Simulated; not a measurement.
# Cu6, a composed functional: a self-consistent calculation at fixed positions

Program: an electronic-structure code (development build), plane waves with its own PAW datasets. The cell is disordered. It was generated, and needn't be a real material.

## Input

Lengths are in Å, energies in eV and positions fractional. Keys for the starting density, mixing and convergence are left out.

```yaml
crystal:
  lattice:
    - [4.1908, 0.239946, 0.221677]
    - [-0.642436, 4.074479, 0.768846]
    - [0.130897, -0.150428, 5.11072]
  atoms:
    - { symbol: Cu, position: [0.270879, 0.468019, 0.465053] }
    - { symbol: Cu, position: [0.811355, 0.764964, 0.328491] }
    - { symbol: Cu, position: [0.70834, 0.156607, 0.635697] }
    - { symbol: Cu, position: [0.892739, 0.348705, 0.039619] }
    - { symbol: Cu, position: [0.352392, 0.051678, 0.175605] }
    - { symbol: Cu, position: [0.433088, 0.636849, 0.884593] }
kpoints:
  mp_grid: { grid: [4, 4, 4], shift: [0.5, 0.5, 0.0] }
magnetization:
  spin_polarized: false
scf:
  occupations: { method: fermi_dirac }
  lower_state_search: "off"
hamiltonian:
  pseudopotentials: { kind: paw }
  xc:
    exchange: { pbe: { weight: 1.0, kappa: 1.152, mu: 0.1056 } }
    correlation: pbe
basis:
  ecutwfc: 420
```

## Result

- Free energy: -39453.6865 eV per cell, -6575.6144 eV per atom (its zero depends on the PAW datasets)
- Energy extrapolated to zero smearing: -39453.6580 eV per cell
- Valence electrons: 114
- k-points at the start of the run: 32
- Spin: not polarised

Electrons near each atom are the smooth valence density's integral over a sphere (radii in Å: Cu 1.40). The spheres may overlap, only waves up to 11 Å⁻¹ are summed, and the values aren't ionic charges.

| Atom | Electrons |
|---|---|
| Cu 1 | 18.51 |
| Cu 2 | 18.56 |
| Cu 3 | 18.42 |
| Cu 4 | 18.53 |
| Cu 5 | 18.59 |
| Cu 6 | 18.46 |

Long-wave Fourier components of the smooth valence density, as its integral over the cell times exp(-iG·r), in electrons:

| h k l | d, Å | Re | Im |
|---|---|---|---|
| 0 0 1 | 5.035 | 1.04 | -14.0 |
| 1 0 0 | 4.170 | -12.2 | 5.18 |
| 0 1 0 | 4.127 | -10.1 | -6.70 |
| 0 1 1 | 3.473 | 6.11 | -10.5 |
| 1 0 1 | 3.366 | -7.51 | -14.1 |
| 1 -1 0 | 3.093 | -9.58 | 18.5 |
| 1 0 -1 | 3.077 | 5.01 | 8.70 |
| 0 1 -1 | 2.970 | -7.93 | 7.11 |
| 1 1 0 | 2.796 | -2.22 | 3.08 |
| 1 -1 -1 | 2.698 | 9.56 | 6.58 |
| 1 1 1 | 2.640 | -0.01 | -8.29 |
| 1 -1 1 | 2.577 | -36.3 | -18.3 |
| 0 0 2 | 2.518 | 8.25 | -0.28 |
| 0 1 2 | 2.319 | -64.6 | -38.7 |

This state isn't known to be the ground state.
